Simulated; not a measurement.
# Pt3S4Rb2, a composed functional: a self-consistent calculation at fixed positions

Program: an electronic-structure code (development build), plane waves with its own PAW datasets. The cell is a known structure type with other elements put in, then strained and with its atoms displaced. It was generated, and needn't be a real material.

## Input

Lengths are in Å, energies in eV and positions fractional. Keys for the starting density, mixing and convergence are left out.

```yaml
crystal:
  lattice:
    - [-5.475405, -0.073742, 3.191364]
    - [5.501939, 0.026292, 3.23646]
    - [0.075903, 6.845207, 3.163418]
  atoms:
    - { symbol: Pt, position: [0.015318, 0.004487, 0.003609] }
    - { symbol: S, position: [0.727464, 0.043559, 0.226651] }
    - { symbol: S, position: [0.270603, 0.941601, 0.786017] }
    - { symbol: S, position: [0.961665, 0.287835, 0.774886] }
    - { symbol: S, position: [0.04803, 0.707299, 0.235082] }
    - { symbol: Pt, position: [0.005651, 0.501043, 0.001944] }
    - { symbol: Pt, position: [0.500632, 0.987986, 0.018288] }
    - { symbol: Rb, position: [0.662083, 0.662206, 0.681295] }
    - { symbol: Rb, position: [0.338081, 0.334105, 0.325406] }
kpoints:
  mp_grid: { grid: [4, 4, 3], shift: [0.5, 0.5, 0.5] }
magnetization:
  spin_polarized: false
scf:
  occupations: { method: fermi_dirac }
  lower_state_search: "off"
hamiltonian:
  pseudopotentials: { kind: paw }
  xc: { exchange: rpbe, correlation: pbe }
basis:
  ecutwfc: 420
```

## Result

- Free energy: -47787.1504 eV per cell, -5309.6834 eV per atom (its zero depends on the PAW datasets)
- Energy extrapolated to zero smearing: -47787.1494 eV per cell
- Valence electrons: 96
- k-points at the start of the run: 24
- Spin: not polarised

Electrons near each atom are the smooth valence density's integral over a sphere (radii in Å: Pt 1.40, S 1.32, Rb 1.40). The spheres may overlap, only waves up to 11 Å⁻¹ are summed, and the values aren't ionic charges.

| Atom | Electrons |
|---|---|
| Pt 1 | 17.14 |
| S 2 | 5.50 |
| S 3 | 5.49 |
| S 4 | 5.39 |
| S 5 | 5.42 |
| Pt 6 | 17.06 |
| Pt 7 | 17.02 |
| Rb 8 | 7.45 |
| Rb 9 | 7.45 |

Long-wave Fourier components of the smooth valence density, as its integral over the cell times exp(-iG·r), in electrons:

| h k l | d, Å | Re | Im |
|---|---|---|---|
| 0 0 1 | 6.867 | 45.3 | -2.40 |
| 1 -1 0 | 5.488 | -10.7 | 0.85 |
| 1 0 0 | 5.166 | 15.5 | -2.20 |
| 0 1 0 | 5.165 | 14.5 | 1.09 |
| 0 1 1 | 5.153 | 15.0 | -1.16 |
| 1 0 1 | 5.088 | 15.2 | -0.76 |
| 1 -1 -1 | 4.326 | -20.1 | -1.03 |
| 1 -1 1 | 4.249 | -19.6 | 2.19 |
| 1 0 -1 | 3.564 | 18.3 | -2.71 |
| 0 1 -1 | 3.542 | 18.7 | 2.51 |
| 0 1 2 | 3.530 | 18.5 | -2.65 |
| 1 0 2 | 3.488 | 18.8 | 0.35 |
| 0 0 2 | 3.434 | 18.0 | -2.51 |
| 1 1 1 | 3.214 | 8.89 | -0.83 |

This state isn't known to be the ground state.
